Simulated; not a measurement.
# BaSnAg2Se4, r2SCAN with spin-orbit coupling: a self-consistent calculation at fixed positions

Program: an electronic-structure code (development build), plane waves with its own PAW datasets. The cell is strained, with displaced atoms. It was generated, and needn't be a real material.

## Input

Lengths are in Å, energies in eV and positions fractional. Keys for the starting density, mixing and convergence are left out.

```yaml
crystal:
  lattice:
    - [-3.541986, 3.729835, 4.20686]
    - [3.520635, -3.659224, 4.125125]
    - [3.575527, 3.691047, -4.143347]
  atoms:
    - { symbol: Ba, position: [0.016822, 0.983866, 0.020892] }
    - { symbol: Sn, position: [0.492795, 0.494368, 0.013193] }
    - { symbol: Ag, position: [0.731923, 0.195985, 0.53097] }
    - { symbol: Ag, position: [0.307046, 0.791167, 0.491286] }
    - { symbol: Se, position: [0.561865, 0.542396, 0.473371] }
    - { symbol: Se, position: [0.099468, 0.100374, 0.528643] }
    - { symbol: Se, position: [0.472815, 0.898751, 0.010685] }
    - { symbol: Se, position: [0.875924, 0.501432, 0.983106] }
kpoints:
  mp_grid: { grid: [3, 4, 4], shift: [0.5, 0.0, 0.5] }
magnetization:
  noncollinear: true
  spin_orbit: true
scf:
  occupations: { method: fermi_dirac, width: 0.0614 }
hamiltonian:
  pseudopotentials: { kind: paw_fr }
  xc: r2scan
basis:
  ecutwfc: 500
```

## Result

- Free energy: -49076.8399 eV per cell, -6134.6050 eV per atom (its zero depends on the PAW datasets)
- Energy extrapolated to zero smearing: -49076.8271 eV per cell
- Valence electrons: 126
- k-points at the start of the run: 24
- Spin: spinor wavefunctions, with every site's spin moment under 0.01 μB

Electrons near each atom are the smooth valence density's integral over a sphere (radii in Å: Ba 1.40, Sn 1.40, Ag 1.40, Se 1.40). The spheres may overlap, only waves up to 11 Å⁻¹ are summed, and the values aren't ionic charges.

| Atom | Electrons |
|---|---|
| Ba 1 | 7.40 |
| Sn 2 | 12.07 |
| Ag 3 | 18.08 |
| Ag 4 | 17.99 |
| Se 5 | 15.00 |
| Se 6 | 15.07 |
| Se 7 | 15.04 |
| Se 8 | 15.15 |

Long-wave Fourier components of the smooth valence density, as the integral over the cell of the density times exp(-iG·r), in electrons:

| h k l | d, Å | Re | Im |
|---|---|---|---|
| 1 0 0 | 5.588 | -17.8 | 4.31 |
| 0 1 -1 | 5.495 | -21.4 | 9.73 |
| 1 0 -1 | 5.416 | 3.75 | 2.21 |
| 0 1 0 | 5.388 | 0.20 | 4.60 |
| 0 0 1 | 5.152 | -14.5 | 1.18 |
| 1 -1 0 | 5.105 | -9.15 | -1.18 |
| 1 1 -1 | 4.165 | -42.0 | 5.55 |
| 1 -1 1 | 3.710 | -1.43 | -10.5 |
| 1 -1 -1 | 3.548 | -2.34 | -3.80 |
| 2 0 -1 | 3.252 | 33.8 | 32.7 |
| 1 1 0 | 3.252 | 31.8 | -35.4 |
| 1 1 -2 | 3.227 | 27.7 | -29.6 |
| 0 2 -1 | 3.203 | 31.5 | 32.6 |
| 1 0 1 | 3.082 | -2.91 | 12.1 |

This state isn't known to be the ground state.
